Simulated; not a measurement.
# Tb3InN, r2SCAN: a self-consistent calculation at fixed positions

Program: an electronic-structure code (development build), plane waves with its own PAW datasets. The cell matches entry 1533893 of the Crystallography Open Database, at 1.026 times its volume per atom.

## Input

Lengths are in Å, energies in eV and positions fractional. Keys for the starting density, mixing and convergence are left out.

```yaml
crystal:
  lattice:
    - [4.853545, 0.0, 0.0]
    - [0.0, 4.853545, 0.0]
    - [0.0, 0.0, 4.853545]
  atoms:
    - { symbol: Tb, position: [0.5, 0.5, 0.0] }
    - { symbol: Tb, position: [0.0, 0.5, 0.5] }
    - { symbol: Tb, position: [0.5, 0.0, 0.5] }
    - { symbol: In, position: [0.0, 0.0, 0.0] }
    - { symbol: "N", position: [0.5, 0.5, 0.5] }
kpoints:
  mp_grid: { grid: [4, 4, 4], shift: [0.5, 0.5, 0.5] }
magnetization:
  spin_polarized: false
scf:
  occupations: { method: fermi_dirac }
  lower_state_search: standard
hamiltonian:
  pseudopotentials: { kind: paw }
  xc: r2scan
basis:
  ecutwfc: 500
```

## Result

- Free energy: -35856.0815 eV per cell, -7171.2163 eV per atom (its zero depends on the PAW datasets)
- Energy extrapolated to zero smearing: -35855.9114 eV per cell
- Valence electrons: 75
- k-points at the start of the run: 32 (the crystal's symmetry wasn't imposed)
- Spin: not polarised

Electrons near each atom are the smooth valence density's integral over a sphere (radii in Å: Tb 1.40, In 1.40, N 1.02). The spheres may overlap, only waves up to 11 Å⁻¹ are summed, and the values aren't ionic charges.

| Atom | Electrons |
|---|---|
| Tb 1 | 16.85 |
| Tb 2 | 16.85 |
| Tb 3 | 16.85 |
| In 4 | 11.58 |
| N 5 | 4.89 |

Long-wave Fourier components of the smooth valence density, as its integral over the cell times exp(-iG·r), in electrons:

| h k l | d, Å | Re | Im |
|---|---|---|---|
| 0 0 1 | 4.854 | -9.19 | 0.00 |
| 0 1 0 | 4.854 | -9.19 | 0.00 |
| 1 0 0 | 4.854 | -9.19 | 0.00 |
| 0 1 1 | 3.432 | -0.35 | 0.00 |
| 0 1 -1 | 3.432 | -0.34 | 0.00 |
| 1 0 1 | 3.432 | -0.35 | 0.00 |
| 1 0 -1 | 3.432 | -0.34 | 0.00 |
| 1 1 0 | 3.432 | -0.35 | 0.00 |
| 1 -1 0 | 3.432 | -0.34 | 0.00 |
| 1 1 1 | 2.802 | 36.6 | 0.00 |
| 1 1 -1 | 2.802 | 36.6 | 0.00 |
| 1 -1 1 | 2.802 | 36.6 | 0.00 |
| 1 -1 -1 | 2.802 | 36.6 | 0.00 |
| 0 0 2 | 2.427 | 37.8 | 0.00 |

This state isn't known to be the ground state.
